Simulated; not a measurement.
# Sb3La, RPBE: a self-consistent calculation at fixed positions

Program: an electronic-structure code (development build), plane waves with its own PAW datasets. The cell is a known structure type with other elements put in, then strained and with its atoms displaced. It was generated, and needn't be a real material.

## Input

Lengths are in Å, energies in eV and positions fractional. Keys for the starting density, mixing and convergence are left out.

```yaml
crystal:
  lattice:
    - [4.868184, -0.105699, 0.115274]
    - [-0.105699, 4.849146, 0.132235]
    - [0.115274, 0.132235, 4.606918]
  atoms:
    - { symbol: Sb, position: [0.955165, 0.492516, 0.578357] }
    - { symbol: Sb, position: [0.483817, 0.016418, 0.466415] }
    - { symbol: Sb, position: [0.475999, 0.549547, 0.980777] }
    - { symbol: La, position: [0.010236, 0.973493, 0.106234] }
kpoints:
  mp_grid: { grid: [4, 4, 4], shift: [0.0, 0.0, 0.0] }
magnetization:
  spin_polarized: false
scf:
  occupations: { method: tetrahedron }
  lower_state_search: "off"
hamiltonian:
  pseudopotentials: { kind: paw }
  xc: rpbe
basis:
  ecutwfc: 420
```

## Result

- Free energy: -25740.5415 eV per cell, -6435.1354 eV per atom (its zero depends on the PAW datasets)
- Valence electrons: 56
- k-points at the start of the run: 36
- Spin: not polarised

Electrons near each atom are the smooth valence density's integral over a sphere (radii in Å: Sb 1.40, La 1.40). The spheres may overlap, only waves up to 11 Å⁻¹ are summed, and the values aren't ionic charges.

| Atom | Electrons |
|---|---|
| Sb 1 | 13.12 |
| Sb 2 | 13.16 |
| Sb 3 | 13.09 |
| La 4 | 8.36 |

Long-wave Fourier components of the smooth valence density, as its integral over the cell times exp(-iG·r), in electrons:

| h k l | d, Å | Re | Im |
|---|---|---|---|
| 1 0 0 | 4.860 | -5.03 | -0.17 |
| 0 1 0 | 4.840 | -4.29 | 3.07 |
| 0 0 1 | 4.597 | -4.77 | 0.16 |
| 1 -1 0 | 3.510 | -5.64 | -1.10 |
| 0 1 1 | 3.433 | -6.25 | -5.84 |
| 1 0 1 | 3.427 | -6.12 | -0.87 |
| 1 1 0 | 3.354 | -4.63 | -4.17 |
| 1 0 -1 | 3.259 | -3.16 | -5.38 |
| 0 1 -1 | 3.241 | -6.53 | 15.1 |
| 1 1 1 | 2.811 | 27.8 | -1.87 |
| 1 -1 -1 | 2.797 | 25.6 | 9.78 |
| 1 -1 1 | 2.783 | 24.6 | 3.07 |
| 1 1 -1 | 2.618 | 22.7 | 4.00 |
| 2 0 0 | 2.430 | 22.7 | 7.18 |

This state isn't known to be the ground state.
